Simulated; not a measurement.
# In2LiRu, PBE: a self-consistent calculation at fixed positions

Program: an electronic-structure code (development build), plane waves with its own PAW datasets. The cell is disordered. It was generated, and needn't be a real material.

## Input

Lengths are in Å, energies in eV and positions fractional. Keys for the starting density, mixing and convergence are left out.

```yaml
crystal:
  lattice:
    - [2.536303, -2.714191, 0.124657]
    - [1.816217, 3.938909, -0.381728]
    - [0.41495, -0.127732, 4.731332]
  atoms:
    - { symbol: In, position: [0.257723, 0.688271, 0.148844] }
    - { symbol: In, position: [0.983456, 0.159318, 0.458471] }
    - { symbol: Li, position: [0.651399, 0.567139, 0.50167] }
    - { symbol: Ru, position: [0.607931, 0.27341, 0.949572] }
kpoints:
  mp_grid: { grid: [5, 5, 4], shift: [0.5, 0.0, 0.5] }
magnetization:
  spin_polarized: false
scf:
  occupations: { method: fermi_dirac }
  lower_state_search: "off"
hamiltonian:
  pseudopotentials: { kind: paw }
  xc: pbe
basis:
  ecutwfc: 420
```

## Result

- Free energy: -17276.8069 eV per cell, -4319.2017 eV per atom (its zero depends on the PAW datasets)
- Energy extrapolated to zero smearing: -17276.7642 eV per cell
- Valence electrons: 45
- k-points at the start of the run: 50
- Spin: not polarised

Electrons near each atom are the smooth valence density's integral over a sphere (radii in Å: In 1.40, Li 1.40, Ru 1.40). The spheres may overlap, only waves up to 11 Å⁻¹ are summed, and the values aren't ionic charges.

| Atom | Electrons |
|---|---|
| In 1 | 11.82 |
| In 2 | 11.69 |
| Li 3 | 3.40 |
| Ru 4 | 15.12 |

Long-wave Fourier components of the smooth valence density, as its integral over the cell times exp(-iG·r), in electrons:

| h k l | d, Å | Re | Im |
|---|---|---|---|
| 0 0 1 | 4.718 | 6.19 | -6.71 |
| 0 1 0 | 4.027 | -2.27 | -10.2 |
| 1 0 0 | 3.425 | -1.65 | 0.96 |
| 1 -1 0 | 3.285 | -7.34 | 0.65 |
| 0 1 -1 | 3.118 | -12.6 | -0.40 |
| 0 1 1 | 3.011 | 1.69 | 1.26 |
| 1 0 1 | 2.901 | -20.6 | -4.81 |
| 1 -1 1 | 2.856 | -6.43 | -8.08 |
| 1 0 -1 | 2.659 | -5.07 | 2.56 |
| 1 -1 -1 | 2.560 | -17.5 | -12.5 |
| 0 0 2 | 2.359 | 10.9 | 1.58 |
| 1 1 0 | 2.230 | 13.9 | 0.66 |
| 1 -2 0 | 2.115 | 5.48 | 5.61 |
| 0 1 -2 | 2.068 | -9.18 | -11.8 |

This state isn't known to be the ground state.
